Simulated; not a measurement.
# Ga2CdSe4, PBE: a self-consistent calculation at fixed positions

Program: an electronic-structure code (development build), plane waves with its own PAW datasets. The cell is a known structure type with other elements put in, at an estimated volume. It was generated, and needn't be a real material.

## Input

Lengths are in Å, energies in eV and positions fractional. Keys for the starting density, mixing and convergence are left out.

```yaml
crystal:
  lattice:
    - [0.0, 5.837668, 0.0]
    - [5.837668, 0.0, 0.0]
    - [2.918834, 2.918834, -5.273374]
  atoms:
    - { symbol: Ga, position: [0.5, 0.5, 0.0] }
    - { symbol: Ga, position: [0.75, 0.25, 0.5] }
    - { symbol: Cd, position: [0.0, 0.0, 0.0] }
    - { symbol: Se, position: [0.4, 0.41, 0.72] }
    - { symbol: Se, position: [0.59, 0.12, 0.28] }
    - { symbol: Se, position: [0.88, 0.87, 0.72] }
    - { symbol: Se, position: [0.13, 0.6, 0.28] }
kpoints:
  mp_grid: { grid: [4, 4, 4], shift: [0.0, 0.0, 0.0] }
magnetization:
  spin_polarized: false
scf:
  occupations: { method: fermi_dirac }
  lower_state_search: "off"
hamiltonian:
  pseudopotentials: { kind: paw }
  xc: pbe
basis:
  ecutwfc: 420
```

## Result

- Free energy: -37701.1120 eV per cell, -5385.8731 eV per atom (its zero depends on the PAW datasets)
- Energy extrapolated to zero smearing: -37701.1119 eV per cell
- Valence electrons: 110
- k-points at the start of the run: 14
- Spin: not polarised

Electrons near each atom are the smooth valence density's integral over a sphere (radii in Å: Ga 1.40, Cd 1.40, Se 1.40). The spheres may overlap, only waves up to 11 Å⁻¹ are summed, and the values aren't ionic charges.

| Atom | Electrons |
|---|---|
| Ga 1 | 12.11 |
| Ga 2 | 12.16 |
| Cd 3 | 18.76 |
| Se 4 | 15.09 |
| Se 5 | 15.09 |
| Se 6 | 15.09 |
| Se 7 | 15.09 |

Long-wave Fourier components of the smooth valence density, as its integral over the cell times exp(-iG·r), in electrons:

| h k l | d, Å | Re | Im |
|---|---|---|---|
| 0 0 1 | 5.273 | 6.77 | 0.00 |
| 0 1 0 | 5.107 | 2.66 | -9.74 |
| 0 1 1 | 5.107 | 2.66 | 9.74 |
| 1 0 0 | 5.107 | 2.66 | 9.74 |
| 1 0 1 | 5.107 | 2.66 | -9.74 |
| 1 1 1 | 4.128 | 16.2 | 0.00 |
| 1 -1 0 | 4.128 | 16.2 | 0.00 |
| 1 1 0 | 3.250 | 32.9 | 44.6 |
| 1 1 2 | 3.250 | 32.9 | -44.6 |
| 1 -1 1 | 3.250 | 32.9 | 44.6 |
| 1 -1 -1 | 3.250 | 32.9 | -44.6 |
| 0 1 2 | 3.012 | 8.07 | -9.56 |
| 0 1 -1 | 3.012 | 8.07 | 9.56 |
| 1 0 2 | 3.012 | 8.07 | 9.56 |

This state isn't known to be the ground state.
